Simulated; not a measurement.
# Nb2F6S, PBE: a self-consistent calculation at fixed positions

Program: an electronic-structure code (development build), plane waves with its own PAW datasets. The cell is a crystal's, with a point defect. It was generated, and needn't be a real material.

## Input

Lengths are in Å, energies in eV and positions fractional. Keys for the starting density, mixing and convergence are left out.

```yaml
crystal:
  lattice:
    - [8.10138, 0.002036, 0.018586]
    - [0.001018, 4.054886, -0.010726]
    - [0.009293, -0.010726, 4.054906]
  atoms:
    - { symbol: Nb, position: [0.998872, 0.986416, 0.981979] }
    - { symbol: Nb, position: [0.500132, 0.002283, 0.012547] }
    - { symbol: F, position: [0.260469, 0.994163, 0.966996] }
    - { symbol: F, position: [0.747795, 0.026299, 0.986541] }
    - { symbol: F, position: [0.007003, 0.488346, 0.023562] }
    - { symbol: F, position: [0.496297, 0.48057, 0.003819] }
    - { symbol: F, position: [0.006026, 0.994406, 0.495053] }
    - { symbol: F, position: [0.495012, 0.004836, 0.496859] }
    - { symbol: S, position: [0.101278, 0.482346, 0.511584] }
kpoints:
  mp_grid: { grid: [3, 5, 5], shift: [0.5, 0.0, 0.0] }
magnetization:
  spin_polarized: false
scf:
  occupations: { method: fermi_dirac }
  lower_state_search: "off"
hamiltonian:
  pseudopotentials: { kind: paw }
  xc: pbe
basis:
  ecutwfc: 420
```

## Result

- Free energy: -14855.1414 eV per cell, -1650.5713 eV per atom (its zero depends on the PAW datasets)
- Energy extrapolated to zero smearing: -14855.0184 eV per cell
- Valence electrons: 74
- k-points at the start of the run: 38
- Spin: not polarised

Electrons near each atom are the smooth valence density's integral over a sphere (radii in Å: Nb 1.40, F 0.96, S 1.32). The spheres may overlap, only waves up to 11 Å⁻¹ are summed, and the values aren't ionic charges.

| Atom | Electrons |
|---|---|
| Nb 1 | 11.66 |
| Nb 2 | 11.83 |
| F 3 | 6.76 |
| F 4 | 6.77 |
| F 5 | 6.81 |
| F 6 | 6.77 |
| F 7 | 6.82 |
| F 8 | 6.77 |
| S 9 | 5.30 |

Long-wave Fourier components of the smooth valence density, as its integral over the cell times exp(-iG·r), in electrons:

| h k l | d, Å | Re | Im |
|---|---|---|---|
| 1 0 0 | 8.101 | 3.83 | -4.13 |
| 0 1 0 | 4.055 | 25.5 | -1.78 |
| 0 0 1 | 4.055 | 25.3 | 1.06 |
| 2 0 0 | 4.051 | 30.5 | -3.19 |
| 1 0 1 | 3.633 | -2.53 | 3.18 |
| 1 1 0 | 3.627 | -2.37 | 3.22 |
| 1 -1 0 | 3.625 | -4.21 | 0.86 |
| 1 0 -1 | 3.619 | -4.14 | 1.35 |
| 0 1 -1 | 2.875 | 4.64 | -3.23 |
| 2 0 1 | 2.872 | 1.57 | 0.32 |
| 2 1 0 | 2.866 | 1.36 | 3.06 |
| 2 -1 0 | 2.865 | 1.92 | 2.92 |
| 0 1 1 | 2.860 | 4.39 | 1.14 |
| 2 0 -1 | 2.859 | 1.54 | 5.06 |

This state isn't known to be the ground state.
